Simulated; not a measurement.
# Hg2Lu2, r2SCAN: a self-consistent calculation at fixed positions

Program: an electronic-structure code (development build), plane waves with its own PAW datasets. The cell is strained, with displaced atoms. It was generated, and needn't be a real material.

## Input

Lengths are in Å, energies in eV and positions fractional. Keys for the starting density, mixing and convergence are left out.

```yaml
crystal:
  lattice:
    - [3.65396, 0.055111, -3.673956]
    - [0.016895, 3.628157, -0.038217]
    - [3.567803, -0.021322, 3.587798]
  atoms:
    - { symbol: Hg, position: [0.959376, 0.011844, 0.927802] }
    - { symbol: Hg, position: [0.507896, 0.017919, 0.501403] }
    - { symbol: Lu, position: [0.990119, 0.475858, 0.473304] }
    - { symbol: Lu, position: [0.475456, 0.546712, 0.038093] }
kpoints:
  mp_grid: { grid: [4, 5, 4], shift: [0.5, 0.0, 0.5] }
magnetization:
  spin_polarized: false
scf:
  occupations: { method: fermi_dirac }
  lower_state_search: "off"
hamiltonian:
  pseudopotentials: { kind: paw }
  xc: r2scan
basis:
  ecutwfc: 500
```

## Result

- Free energy: -57144.8589 eV per cell, -14286.2147 eV per atom (its zero depends on the PAW datasets)
- Energy extrapolated to zero smearing: -57144.8129 eV per cell
- Valence electrons: 90
- k-points at the start of the run: 40
- Spin: not polarised

Electrons near each atom are the smooth valence density's integral over a sphere (radii in Å: Hg 1.40, Lu 1.40). The spheres may overlap, only waves up to 11 Å⁻¹ are summed, and the values aren't ionic charges.

| Atom | Electrons |
|---|---|
| Hg 1 | 18.75 |
| Hg 2 | 18.77 |
| Lu 3 | 22.81 |
| Lu 4 | 22.78 |

Long-wave Fourier components of the smooth valence density, as its integral over the cell times exp(-iG·r), in electrons:

| h k l | d, Å | Re | Im |
|---|---|---|---|
| 1 0 0 | 5.181 | -0.31 | 3.14 |
| 0 0 1 | 5.060 | -2.02 | -1.13 |
| 1 0 -1 | 3.630 | -7.77 | -8.72 |
| 0 1 0 | 3.627 | -8.11 | -0.08 |
| 1 0 1 | 3.610 | -11.9 | 5.85 |
| 1 1 0 | 3.002 | 0.19 | -1.78 |
| 0 1 -1 | 2.960 | -1.59 | -4.25 |
| 1 -1 0 | 2.942 | -2.23 | 12.0 |
| 0 1 1 | 2.937 | 0.71 | 19.9 |
| 1 1 -1 | 2.593 | 52.3 | -2.33 |
| 2 0 0 | 2.590 | 50.6 | 10.9 |
| 1 1 1 | 2.570 | 48.1 | 4.61 |
| 1 -1 1 | 2.547 | 48.6 | 12.5 |
| 1 -1 -1 | 2.539 | 47.9 | 5.27 |

This state isn't known to be the ground state.
